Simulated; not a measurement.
# Rh2Au, a composed functional: a self-consistent calculation at fixed positions

Program: an electronic-structure code (development build), plane waves with its own PAW datasets. The cell is a known structure type with other elements put in, at an estimated volume. It was generated, and needn't be a real material.

## Input

Lengths are in Å, energies in eV and positions fractional. Keys for the starting density, mixing and convergence are left out.

```yaml
crystal:
  lattice:
    - [0.0, 2.995008, 0.0]
    - [2.995008, 0.0, 0.0]
    - [1.497504, 1.497504, -5.379176]
  atoms:
    - { symbol: Rh, position: [0.34, 0.34, 0.32] }
    - { symbol: Rh, position: [0.66, 0.66, 0.68] }
    - { symbol: Au, position: [0.0, 0.0, 0.0] }
kpoints:
  mp_grid: { grid: [4, 4, 2], shift: [0, 0, 0] }
magnetization:
  spin_polarized: false
scf:
  occupations: { method: fermi_dirac }
hamiltonian:
  pseudopotentials: { kind: paw }
  xc:
    exchange: pbe
    correlation: pbe
    exx: { coeff: 0.23, omega: 0.289 }
basis:
  ecutwfc: 420
```

## Result

The hybrid ran on the mesh above. Its free energy and density were then corrected to a 6×6×4 mesh, by adding the change that a PBE run showed between the two meshes.

- Free energy: -25960.0228 eV per cell, -8653.3409 eV per atom (its zero depends on the PAW datasets)
- Valence electrons: 53
- k-points at the start of the run: 14
- Spin: not polarised

Electrons near each atom are the smooth valence density's integral over a sphere (radii in Å: Rh 1.40, Au 1.40). The spheres may overlap, only waves up to 11 Å⁻¹ are summed, and the values aren't ionic charges.

| Atom | Electrons |
|---|---|
| Rh 1 | 16.09 |
| Rh 2 | 16.09 |
| Au 3 | 18.02 |

Long-wave Fourier components of the smooth valence density, as its integral over the cell times exp(-iG·r), in electrons:

| h k l | d, Å | Re | Im |
|---|---|---|---|
| 0 0 1 | 5.379 | 3.75 | 0.00 |
| 0 1 0 | 2.885 | 0.23 | 0.00 |
| 0 1 1 | 2.885 | 0.23 | 0.00 |
| 1 0 0 | 2.885 | 0.23 | 0.00 |
| 1 0 1 | 2.885 | 0.23 | 0.00 |
| 0 0 2 | 2.690 | -1.79 | 0.00 |
| 0 1 -1 | 2.299 | 24.7 | 0.00 |
| 1 0 -1 | 2.299 | 24.7 | 0.00 |
| 0 1 2 | 2.299 | 24.7 | 0.00 |
| 1 0 2 | 2.299 | 24.7 | 0.00 |
| 1 1 1 | 2.118 | 22.2 | 0.00 |
| 1 -1 0 | 2.118 | 22.3 | 0.00 |
| 1 1 0 | 1.971 | 1.32 | 0.00 |
| 1 1 2 | 1.971 | 1.32 | 0.00 |

This state isn't known to be the ground state.
